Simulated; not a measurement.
# Si4Hf4Pt4, r2SCAN: a self-consistent calculation at fixed positions

Program: an electronic-structure code (development build), plane waves with its own PAW datasets. The cell is strained, with displaced atoms. It was generated, and needn't be a real material.

## Input

Lengths are in Å, energies in eV and positions fractional. Keys for the starting density, mixing and convergence are left out.

```yaml
crystal:
  lattice:
    - [6.651731, 0.012929, -0.006292]
    - [0.007666, 3.948787, 0.000235]
    - [-0.007212, 0.000454, 7.617931]
  atoms:
    - { symbol: Si, position: [0.711539, 0.221975, 0.582502] }
    - { symbol: Si, position: [0.737768, 0.770625, 0.11427] }
    - { symbol: Si, position: [0.265878, 0.295005, 0.881195] }
    - { symbol: Si, position: [0.234468, 0.723455, 0.384858] }
    - { symbol: Hf, position: [0.031437, 0.219601, 0.18244] }
    - { symbol: Hf, position: [0.463261, 0.744943, 0.695946] }
    - { symbol: Hf, position: [0.473971, 0.228719, 0.308807] }
    - { symbol: Hf, position: [0.98806, 0.764393, 0.822444] }
    - { symbol: Pt, position: [0.136852, 0.227534, 0.552525] }
    - { symbol: Pt, position: [0.336861, 0.778814, 0.071191] }
    - { symbol: Pt, position: [0.635368, 0.172932, 0.920427] }
    - { symbol: Pt, position: [0.817669, 0.810199, 0.4287] }
kpoints:
  mp_grid: { grid: [3, 5, 3], shift: [0.0, 0.0, 0.0] }
magnetization:
  spin_polarized: false
scf:
  occupations: { method: fermi_dirac, width: 0.0288 }
  lower_state_search: "off"
hamiltonian:
  pseudopotentials: { kind: paw }
  xc: r2scan
basis:
  ecutwfc: 500
```

## Result

- Free energy: -115646.5146 eV per cell, -9637.2096 eV per atom (its zero depends on the PAW datasets)
- Energy extrapolated to zero smearing: -115646.5101 eV per cell
- Valence electrons: 192
- k-points at the start of the run: 23
- Spin: not polarised

Electrons near each atom are the smooth valence density's integral over a sphere (radii in Å: Si 1.40, Hf 1.40, Pt 1.40). The spheres may overlap, only waves up to 11 Å⁻¹ are summed, and the values aren't ionic charges.

| Atom | Electrons |
|---|---|
| Si 1 | 4.07 |
| Si 2 | 3.83 |
| Si 3 | 3.89 |
| Si 4 | 3.96 |
| Hf 5 | 23.99 |
| Hf 6 | 24.05 |
| Hf 7 | 24.11 |
| Hf 8 | 23.86 |
| Pt 9 | 17.22 |
| Pt 10 | 17.37 |
| Pt 11 | 17.31 |
| Pt 12 | 17.35 |

Long-wave Fourier components of the smooth valence density, as the integral over the cell of the density times exp(-iG·r), in electrons:

| h k l | d, Å | Re | Im |
|---|---|---|---|
| 0 0 1 | 7.618 | 2.20 | -1.58 |
| 1 0 0 | 6.652 | -2.43 | -11.4 |
| 1 0 -1 | 5.015 | 8.33 | -0.16 |
| 1 0 1 | 5.006 | -1.40 | -2.75 |
| 0 1 0 | 3.949 | 22.9 | 0.98 |
| 0 0 2 | 3.809 | -20.1 | 4.99 |
| 0 1 1 | 3.506 | -43.7 | -0.51 |
| 0 1 -1 | 3.506 | 48.9 | 8.45 |
| 1 1 0 | 3.401 | -3.54 | 4.35 |
| 1 -1 0 | 3.390 | 6.23 | 6.67 |
| 2 0 0 | 3.326 | 47.4 | 4.87 |
| 1 0 -2 | 3.308 | 33.5 | 8.25 |
| 1 0 2 | 3.303 | -23.2 | 3.48 |
| 1 1 -1 | 3.107 | 24.4 | -5.68 |

This state isn't known to be the ground state.
